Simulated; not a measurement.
# H2Rb2SrBr, a composed functional: a self-consistent calculation at fixed positions

Program: an electronic-structure code (development build), plane waves with its own PAW datasets. The cell is a crystal's, with a point defect. It was generated, and needn't be a real material.

## Input

Lengths are in Å, energies in eV and positions fractional. Keys for the starting density, mixing and convergence are left out.

```yaml
crystal:
  lattice:
    - [2.968769, 5.153367, -0.01375]
    - [-2.96569, 5.151589, 0.00281]
    - [-0.017278, -0.00659, 6.191591]
  atoms:
    - { symbol: H, position: [0.344899, 0.305662, 0.080731] }
    - { symbol: H, position: [0.669144, 0.655571, 0.899225] }
    - { symbol: Rb, position: [0.34199, 0.341649, 0.458858] }
    - { symbol: Rb, position: [0.634533, 0.701912, 0.533669] }
    - { symbol: Sr, position: [0.991702, 0.986904, 0.006226] }
    - { symbol: Br, position: [0.887235, 0.516299, 0.031489] }
kpoints:
  mp_grid: { grid: [4, 4, 3], shift: [0.5, 0.5, 0.0] }
magnetization:
  spin_polarized: false
scf:
  occupations: { method: fermi_dirac }
  lower_state_search: "off"
hamiltonian:
  pseudopotentials: { kind: paw }
  xc: { exchange: { slater: 0.37, pbe: 0.63 }, correlation: pbe }
basis:
  ecutwfc: 420
```

## Result

- Free energy: -12687.8911 eV per cell, -2114.6485 eV per atom (its zero depends on the PAW datasets)
- Energy extrapolated to zero smearing: -12687.8292 eV per cell
- Valence electrons: 37
- k-points at the start of the run: 24
- Spin: not polarised

Electrons near each atom are the smooth valence density's integral over a sphere (radii in Å: H 0.66, Rb 1.40, Sr 1.40, Br 1.40). The spheres may overlap, only waves up to 11 Å⁻¹ are summed, and the values aren't ionic charges.

| Atom | Electrons |
|---|---|
| H 1 | 0.56 |
| H 2 | 0.76 |
| Rb 3 | 7.49 |
| Rb 4 | 7.49 |
| Sr 5 | 7.97 |
| Br 6 | 6.34 |

Long-wave Fourier components of the smooth valence density, as its integral over the cell times exp(-iG·r), in electrons:

| h k l | d, Å | Re | Im |
|---|---|---|---|
| 0 0 1 | 6.191 | 0.98 | -1.66 |
| 1 1 0 | 5.152 | -3.91 | -1.46 |
| 1 0 0 | 5.144 | 2.16 | 2.92 |
| 0 1 0 | 5.141 | -4.05 | 1.57 |
| 1 0 -1 | 3.968 | 16.8 | 4.10 |
| 1 1 -1 | 3.965 | 4.06 | -2.17 |
| 0 1 1 | 3.963 | 2.71 | 0.86 |
| 1 1 1 | 3.956 | 9.24 | -1.17 |
| 0 1 -1 | 3.948 | 8.65 | -0.95 |
| 1 0 1 | 3.945 | 12.3 | 2.36 |
| 0 0 2 | 3.096 | 15.8 | -1.18 |
| 2 1 0 | 2.974 | 13.3 | -1.78 |
| 1 2 0 | 2.972 | 16.3 | 0.97 |
| 1 -1 0 | 2.967 | 11.9 | -0.76 |

This state isn't known to be the ground state.
